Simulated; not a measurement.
# Bi4S3, PBE with spin-orbit coupling: a self-consistent calculation at fixed positions

Program: an electronic-structure code (development build), plane waves with its own PAW datasets. The cell is strained, with displaced atoms. It was generated, and needn't be a real material.

## Input

Lengths are in Å, energies in eV and positions fractional. Keys for the starting density, mixing and convergence are left out.

```yaml
crystal:
  lattice:
    - [2.033461, 3.403311, -0.018855]
    - [-2.072955, 3.426113, -0.069035]
    - [0.171122, -2.436204, 12.938939]
  atoms:
    - { symbol: Bi, position: [0.131396, 0.132814, 0.421217] }
    - { symbol: Bi, position: [0.859963, 0.889608, 0.562565] }
    - { symbol: Bi, position: [0.324739, 0.273414, 0.873723] }
    - { symbol: Bi, position: [0.655529, 0.703829, 0.141406] }
    - { symbol: S, position: [0.01311, 0.909315, 0.983123] }
    - { symbol: S, position: [0.401244, 0.449208, 0.279614] }
    - { symbol: S, position: [0.575713, 0.544287, 0.702896] }
kpoints:
  mp_grid: { grid: [5, 5, 2], shift: [0.0, 0.0, 0.5] }
magnetization:
  noncollinear: true
  spin_orbit: true
scf:
  occupations: { method: fermi_dirac }
hamiltonian:
  pseudopotentials: { kind: paw_fr }
  xc: pbe
basis:
  ecutwfc: 420
```

## Result

- Free energy: -52459.2146 eV per cell, -7494.1735 eV per atom (its zero depends on the PAW datasets)
- Energy extrapolated to zero smearing: -52459.1573 eV per cell
- Valence electrons: 78
- k-points at the start of the run: 25
- Spin: spinor wavefunctions, with every site's spin moment under 0.01 μB

Electrons near each atom are the smooth valence density's integral over a sphere (radii in Å: Bi 1.40, S 1.32). The spheres may overlap, only waves up to 11 Å⁻¹ are summed, and the values aren't ionic charges.

| Atom | Electrons |
|---|---|
| Bi 1 | 12.95 |
| Bi 2 | 12.91 |
| Bi 3 | 12.76 |
| Bi 4 | 12.73 |
| S 5 | 5.32 |
| S 6 | 5.19 |
| S 7 | 5.14 |

Long-wave Fourier components of the smooth valence density, as its integral over the cell times exp(-iG·r), in electrons:

| h k l | d, Å | Re | Im |
|---|---|---|---|
| 0 0 1 | 12.904 | -3.86 | -1.76 |
| 0 0 2 | 6.452 | 9.17 | 1.94 |
| 0 0 3 | 4.301 | -13.0 | 3.69 |
| 0 1 0 | 3.510 | 5.74 | 0.44 |
| 0 1 -1 | 3.499 | -15.9 | 0.29 |
| 1 0 0 | 3.490 | 0.54 | -0.90 |
| 1 0 -1 | 3.441 | -14.7 | -2.29 |
| 1 1 -1 | 3.408 | 6.07 | 0.23 |
| 1 1 0 | 3.348 | -6.75 | 0.12 |
| 1 0 1 | 3.301 | -9.39 | -1.31 |
| 0 1 1 | 3.285 | -4.39 | 2.43 |
| 0 1 -2 | 3.258 | -10.3 | -1.81 |
| 1 1 -2 | 3.245 | 0.40 | 5.69 |
| 0 0 4 | 3.226 | -13.6 | 4.43 |

This state isn't known to be the ground state.
